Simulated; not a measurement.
# CClH3, a composed functional: a self-consistent calculation at fixed positions

Program: an electronic-structure code (development build), plane waves with its own PAW datasets. The system is an isolated atom, molecule or cluster in a periodic box.

## Input

Lengths are in Å, energies in eV and positions fractional. Keys for the starting density, mixing and convergence are left out.

```yaml
crystal:
  lattice:
    - [10.620784, 0.0, 0.0]
    - [0.0, 10.795416, 0.0]
    - [0.0, 0.0, 10.284597]
  atoms:
    - { symbol: C, position: [0.505394074, 0.533229247, 0.49296354] }
    - { symbol: Cl, position: [0.416235359, 0.409502121, 0.556246078] }
    - { symbol: H, position: [0.448611844, 0.590174419, 0.429841418] }
    - { symbol: H, position: [0.583764641, 0.500676302, 0.440260881] }
    - { symbol: H, position: [0.537223337, 0.590497879, 0.570158582] }
kpoints:
  mp_grid: { grid: [1, 1, 1], shift: [0.0, 0.0, 0.0] }
magnetization:
  spin_polarized: false
scf:
  occupations: { method: fixed }
  lower_state_search: "off"
hamiltonian:
  pseudopotentials: { kind: paw }
  xc: { exchange: { b88: 0.15, pbe: 0.85 }, correlation: vwn5 }
basis:
  ecutwfc: 420
```

## Result

- Free energy: -1405.6000 eV per cell, -281.1200 eV per atom (its zero depends on the PAW datasets)
- Valence electrons: 14
- k-points at the start of the run: 1
- Spin: not polarised

Electrons near each atom are the smooth valence density's integral over a sphere (radii in Å: C 1.06, Cl 1.28, H 0.66). The spheres may overlap, only waves up to 11 Å⁻¹ are summed, and the values aren't ionic charges.

| Atom | Electrons |
|---|---|
| C 1 | 4.59 |
| Cl 2 | 6.36 |
| H 3 | 0.90 |
| H 4 | 0.93 |
| H 5 | 0.92 |

Long-wave Fourier components of the smooth valence density, as its integral over the cell times exp(-iG·r), in electrons:

| h k l | d, Å | Re | Im |
|---|---|---|---|
| 0 1 0 | 10.795 | -11.9 | -1.87 |
| 1 0 0 | 10.621 | -12.2 | -2.88 |
| 0 0 1 | 10.285 | -12.6 | 1.82 |
| 1 1 0 | 7.571 | 8.72 | 3.52 |
| 1 -1 0 | 7.571 | 12.1 | 0.91 |
| 0 1 1 | 7.446 | 12.0 | 0.20 |
| 0 1 -1 | 7.446 | 9.55 | 2.97 |
| 1 0 1 | 7.388 | 12.1 | 1.05 |
| 1 0 -1 | 7.388 | 9.97 | 3.98 |
| 1 1 1 | 6.097 | -9.81 | -2.55 |
| 1 1 -1 | 6.097 | -6.06 | -3.48 |
| 1 -1 1 | 6.097 | -10.8 | 0.89 |
| 1 -1 -1 | 6.097 | -11.1 | -2.57 |
| 0 2 0 | 5.398 | 7.03 | 2.29 |

This state isn't known to be the ground state.
